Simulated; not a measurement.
# BeCu, r2SCAN: a self-consistent calculation at fixed positions

Program: an electronic-structure code (development build), plane waves with its own PAW datasets. The cell is a known structure type with other elements put in, then strained and with its atoms displaced. It was generated, and needn't be a real material.

## Input

Lengths are in Å, energies in eV and positions fractional. Keys for the starting density, mixing and convergence are left out.

```yaml
crystal:
  lattice:
    - [2.764947, -0.016897, -0.046536]
    - [-0.016897, 2.72216, -0.038425]
    - [-0.046536, -0.038425, 2.819312]
  atoms:
    - { symbol: Be, position: [0.979959, 0.001355, 0.897566] }
    - { symbol: Cu, position: [0.646052, 0.500532, 0.575437] }
kpoints:
  mp_grid: { grid: [6, 7, 6], shift: [0.0, 0.0, 0.0] }
magnetization:
  spin_polarized: false
scf:
  occupations: { method: fermi_dirac }
  lower_state_search: "off"
hamiltonian:
  pseudopotentials: { kind: paw }
  xc: r2scan
basis:
  ecutwfc: 500
```

## Result

- Free energy: -6723.3331 eV per cell, -3361.6665 eV per atom (its zero depends on the PAW datasets)
- Energy extrapolated to zero smearing: -6723.3229 eV per cell
- Valence electrons: 21
- k-points at the start of the run: 128
- Spin: not polarised

Electrons near each atom are the smooth valence density's integral over a sphere (radii in Å: Be 1.31, Cu 1.40). The spheres may overlap, only waves up to 11 Å⁻¹ are summed, and the values aren't ionic charges.

| Atom | Electrons |
|---|---|
| Be 1 | 2.79 |
| Cu 2 | 18.96 |

Long-wave Fourier components of the smooth valence density, as the integral over the cell of the density times exp(-iG·r), in electrons:

| h k l | d, Å | Re | Im |
|---|---|---|---|
| 0 0 1 | 2.817 | -12.2 | 6.85 |
| 1 0 0 | 2.764 | -8.01 | 11.3 |
| 0 1 0 | 2.721 | -13.5 | 0.05 |
| 1 0 -1 | 2.007 | 10.3 | -4.90 |
| 0 1 -1 | 1.985 | 9.99 | 5.08 |
| 1 -1 0 | 1.952 | 6.74 | -8.76 |
| 1 0 1 | 1.941 | 1.84 | -10.8 |
| 0 1 1 | 1.930 | 9.72 | -5.04 |
| 1 1 0 | 1.927 | 6.60 | -8.71 |
| 1 1 -1 | 1.623 | -8.50 | 4.09 |
| 1 -1 -1 | 1.607 | -8.45 | 3.98 |
| 1 -1 1 | 1.602 | -1.75 | 9.07 |
| 1 1 1 | 1.559 | -1.66 | 8.80 |
| 0 0 2 | 1.409 | 4.56 | -6.50 |

This state isn't known to be the ground state.
